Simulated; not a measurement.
# Si2Zn2S8Sr4, BLYP: a self-consistent calculation at fixed positions

Program: an electronic-structure code (development build), plane waves with its own PAW datasets. The cell is a known structure type with other elements put in, at an estimated volume. It was generated, and needn't be a real material.

## Input

Lengths are in Å, energies in eV and positions fractional. Keys for the starting density, mixing and convergence are left out.

```yaml
crystal:
  lattice:
    - [6.771792, 0.0, 0.0]
    - [0.0, 7.111853, 0.0]
    - [-0.104264, 0.0, 8.533592]
  atoms:
    - { symbol: Si, position: [0.8108, 0.3221, 0.0222] }
    - { symbol: Si, position: [0.3108, 0.6779, 0.5222] }
    - { symbol: Zn, position: [0.3098, 0.1776, 0.7667] }
    - { symbol: Zn, position: [0.8098, 0.8224, 0.2667] }
    - { symbol: S, position: [0.1709, 0.3152, 0.0132] }
    - { symbol: S, position: [0.6709, 0.6848, 0.5132] }
    - { symbol: S, position: [0.6824, 0.1812, 0.7831] }
    - { symbol: S, position: [0.1824, 0.8188, 0.2831] }
    - { symbol: S, position: [0.6945, 0.648, 0.0291] }
    - { symbol: S, position: [0.1945, 0.352, 0.5291] }
    - { symbol: S, position: [0.6965, 0.1572, 0.2561] }
    - { symbol: S, position: [0.1965, 0.8428, 0.7561] }
    - { symbol: Sr, position: [0.307, 0.173, 0.287] }
    - { symbol: Sr, position: [0.807, 0.827, 0.787] }
    - { symbol: Sr, position: [0.314, 0.672, 0.995] }
    - { symbol: Sr, position: [0.814, 0.328, 0.495] }
kpoints:
  mp_grid: { grid: [3, 3, 2], shift: [0.5, 0.0, 0.0] }
magnetization:
  spin_polarized: false
scf:
  occupations: { method: fermi_dirac, width: 0.0221 }
  lower_state_search: "off"
hamiltonian:
  pseudopotentials: { kind: paw }
  xc: blyp
basis:
  ecutwfc: 420
```

## Result

- Free energy: -29429.4265 eV per cell, -1839.3392 eV per atom (its zero depends on the PAW datasets)
- Energy extrapolated to zero smearing: -29429.4265 eV per cell
- Valence electrons: 120
- k-points at the start of the run: 8
- Spin: not polarised

Electrons near each atom are the smooth valence density's integral over a sphere (radii in Å: Si 1.40, Zn 1.40, S 1.32, Sr 1.40). The spheres may overlap, only waves up to 11 Å⁻¹ are summed, and the values aren't ionic charges.

| Atom | Electrons |
|---|---|
| Si 1 | 3.09 |
| Si 2 | 3.09 |
| Zn 3 | 11.06 |
| Zn 4 | 11.06 |
| S 5 | 5.43 |
| S 6 | 5.43 |
| S 7 | 5.42 |
| S 8 | 5.42 |
| S 9 | 5.51 |
| S 10 | 5.51 |
| S 11 | 5.52 |
| S 12 | 5.52 |
| Sr 13 | 8.27 |
| Sr 14 | 8.27 |
| Sr 15 | 8.28 |
| Sr 16 | 8.28 |

Long-wave Fourier components of the smooth valence density, as its integral over the cell times exp(-iG·r), in electrons:

| h k l | d, Å | Re | Im |
|---|---|---|---|
| 0 1 0 | 7.112 | 6.66 | 0.00 |
| 0 1 1 | 5.463 | 5.92 | 6.97 |
| 0 1 -1 | 5.463 | -5.92 | 6.97 |
| 1 0 -1 | 5.336 | -11.2 | -2.48 |
| 1 0 1 | 5.273 | 5.37 | -9.36 |
| 1 1 0 | 4.904 | -12.8 | 4.11 |
| 1 -1 0 | 4.904 | 12.8 | -4.11 |
| 1 1 -1 | 4.268 | -0.88 | 4.28 |
| 1 -1 -1 | 4.268 | -0.88 | 4.28 |
| 0 0 2 | 4.267 | -13.7 | 9.17 |
| 1 1 1 | 4.236 | 4.39 | 2.26 |
| 1 -1 1 | 4.236 | 4.39 | 2.26 |
| 0 1 2 | 3.659 | -33.1 | 7.75 |
| 0 1 -2 | 3.659 | -33.1 | -7.75 |

This state isn't known to be the ground state.
